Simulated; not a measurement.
# SnF2N2H4, RPBE: a self-consistent calculation at fixed positions

Program: an electronic-structure code (development build), plane waves with its own PAW datasets. The cell is a slab in vacuum. It was generated, and needn't be a real material.

## Input

Lengths are in Å, energies in eV and positions fractional. Keys for the starting density, mixing and convergence are left out.

```yaml
crystal:
  lattice:
    - [5.622268, 0.0, 0.0]
    - [1.290447, 4.868863, 0.0]
    - [0.0, 0.0, 15.191974]
  atoms:
    - { symbol: Sn, position: [0.944373, 0.017646, 0.073413] }
    - { symbol: F, position: [0.709261, 0.767867, 0.049719] }
    - { symbol: F, position: [0.16196, 0.254881, 0.093643] }
    - { symbol: "N", position: [0.038307, 0.835156, 0.181611] }
    - { symbol: "N", position: [0.641126, 0.273745, 0.145734] }
    - { symbol: H, position: [0.054322, 0.607837, 0.200353] }
    - { symbol: H, position: [0.628123, 0.499465, 0.1465] }
    - { symbol: H, position: [0.394931, 0.784954, 0.00381] }
    - { symbol: H, position: [0.470349, 0.267426, 0.127094] }
kpoints:
  mp_grid: { grid: [4, 4, 1], shift: [0.0, 0.0, 0.0] }
magnetization:
  spin_polarized: false
scf:
  occupations: { method: gaussian, width: 0.1871 }
  lower_state_search: "off"
hamiltonian:
  pseudopotentials: { kind: paw }
  xc: rpbe
basis:
  ecutwfc: 420
```

## Result

- Free energy: -8482.3701 eV per cell, -942.4856 eV per atom (its zero depends on the PAW datasets)
- Energy extrapolated to zero smearing: -8482.3150 eV per cell
- Valence electrons: 42
- k-points at the start of the run: 10
- Spin: not polarised

Electrons near each atom are the smooth valence density's integral over a sphere (radii in Å: Sn 1.40, F 0.96, N 1.02, H 0.66). The spheres may overlap, only waves up to 11 Å⁻¹ are summed, and the values aren't ionic charges.

| Atom | Electrons |
|---|---|
| Sn 1 | 12.67 |
| F 2 | 6.63 |
| F 3 | 6.72 |
| N 4 | 4.76 |
| N 5 | 5.08 |
| H 6 | 0.73 |
| H 7 | 0.79 |
| H 8 | 0.42 |
| H 9 | 0.98 |

Long-wave Fourier components of the smooth valence density, as its integral over the cell times exp(-iG·r), in electrons:

| h k l | d, Å | Re | Im |
|---|---|---|---|
| 0 0 1 | 15.192 | 32.1 | -22.9 |
| 0 0 2 | 7.596 | 11.2 | -30.7 |
| 1 0 0 | 5.435 | 12.6 | 6.67 |
| 1 0 1 | 5.117 | 11.7 | -1.32 |
| 1 0 -1 | 5.117 | 6.87 | 13.4 |
| 0 0 3 | 5.064 | -4.78 | -23.3 |
| 0 1 0 | 4.869 | 11.6 | -1.37 |
| 0 1 1 | 4.637 | 7.57 | -6.22 |
| 0 1 -1 | 4.637 | 12.1 | 4.22 |
| 1 0 2 | 4.420 | 6.92 | -5.20 |
| 1 0 -2 | 4.420 | -1.24 | 13.9 |
| 1 1 0 | 4.200 | 5.09 | 3.58 |
| 0 1 2 | 4.099 | 1.10 | -6.95 |
| 0 1 -2 | 4.099 | 10.6 | 9.21 |

This state isn't known to be the ground state.
